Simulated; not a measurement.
# Pb2Bi2Cl2O4, a composed functional: a self-consistent calculation at fixed positions

Program: an electronic-structure code (development build), plane waves with its own PAW datasets. The cell is a slab in vacuum. It was generated, and needn't be a real material.

## Input

Lengths are in Å, energies in eV and positions fractional. Keys for the starting density, mixing and convergence are left out.

```yaml
crystal:
  lattice:
    - [5.479211, 0.0, 0.0]
    - [0.002521, -5.53337, 0.0]
    - [0.0, 0.0, 16.051068]
  atoms:
    - { symbol: Pb, position: [0.766832, 0.948718, 0.33409] }
    - { symbol: Pb, position: [0.261616, 0.465233, 0.106369] }
    - { symbol: Bi, position: [0.70885, 0.944829, 0.102757] }
    - { symbol: Bi, position: [0.297602, 0.474139, 0.337917] }
    - { symbol: Cl, position: [0.717532, 0.42945, 0.232112] }
    - { symbol: Cl, position: [0.279175, 0.975514, 0.223223] }
    - { symbol: O, position: [0.962595, 0.714655, 0.027737] }
    - { symbol: O, position: [0.516919, 0.200853, 0.040043] }
    - { symbol: O, position: [0.976914, 0.195745, 0.033041] }
    - { symbol: O, position: [0.54558, 0.686797, 0.036113] }
kpoints:
  mp_grid: { grid: [4, 3, 1], shift: [0.5, 0.5, 0.0] }
magnetization:
  spin_polarized: false
scf:
  occupations: { method: cold, width: 0.0599 }
  lower_state_search: "off"
hamiltonian:
  pseudopotentials: { kind: paw }
  xc: { exchange: r2scan, correlation: pbe }
basis:
  ecutwfc: 500
```

## Result

- Free energy: -53086.7975 eV per cell, -5308.6797 eV per atom (its zero depends on the PAW datasets)
- Energy extrapolated to zero smearing: -53086.8008 eV per cell
- Valence electrons: 96
- k-points at the start of the run: 6
- Spin: not polarised

Electrons near each atom are the smooth valence density's integral over a sphere (radii in Å: Pb 1.40, Bi 1.40, Cl 1.28, O 0.95). The spheres may overlap, only waves up to 11 Å⁻¹ are summed, and the values aren't ionic charges.

| Atom | Electrons |
|---|---|
| Pb 1 | 11.70 |
| Pb 2 | 11.78 |
| Bi 3 | 13.00 |
| Bi 4 | 12.60 |
| Cl 5 | 6.18 |
| Cl 6 | 6.21 |
| O 7 | 5.36 |
| O 8 | 5.55 |
| O 9 | 5.34 |
| O 10 | 5.56 |

Long-wave Fourier components of the smooth valence density, as the integral over the cell of the density times exp(-iG·r), in electrons:

| h k l | d, Å | Re | Im |
|---|---|---|---|
| 0 0 1 | 16.051 | 33.2 | -59.8 |
| 0 0 2 | 8.025 | 3.18 | -15.1 |
| 0 1 0 | 5.533 | -0.23 | 1.60 |
| 1 0 0 | 5.479 | -8.50 | 4.12 |
| 0 0 3 | 5.350 | 27.0 | -24.7 |
| 0 1 1 | 5.231 | 2.20 | 0.81 |
| 0 1 -1 | 5.231 | 1.32 | 0.15 |
| 1 0 1 | 5.185 | -1.12 | 11.6 |
| 1 0 -1 | 5.185 | -2.42 | -2.14 |
| 0 1 2 | 4.556 | -0.25 | -0.90 |
| 0 1 -2 | 4.556 | 0.97 | 3.55 |
| 1 0 2 | 4.525 | 4.10 | 6.62 |
| 1 0 -2 | 4.525 | 0.25 | 1.13 |
| 0 0 4 | 4.013 | -6.76 | -35.8 |

This state isn't known to be the ground state.
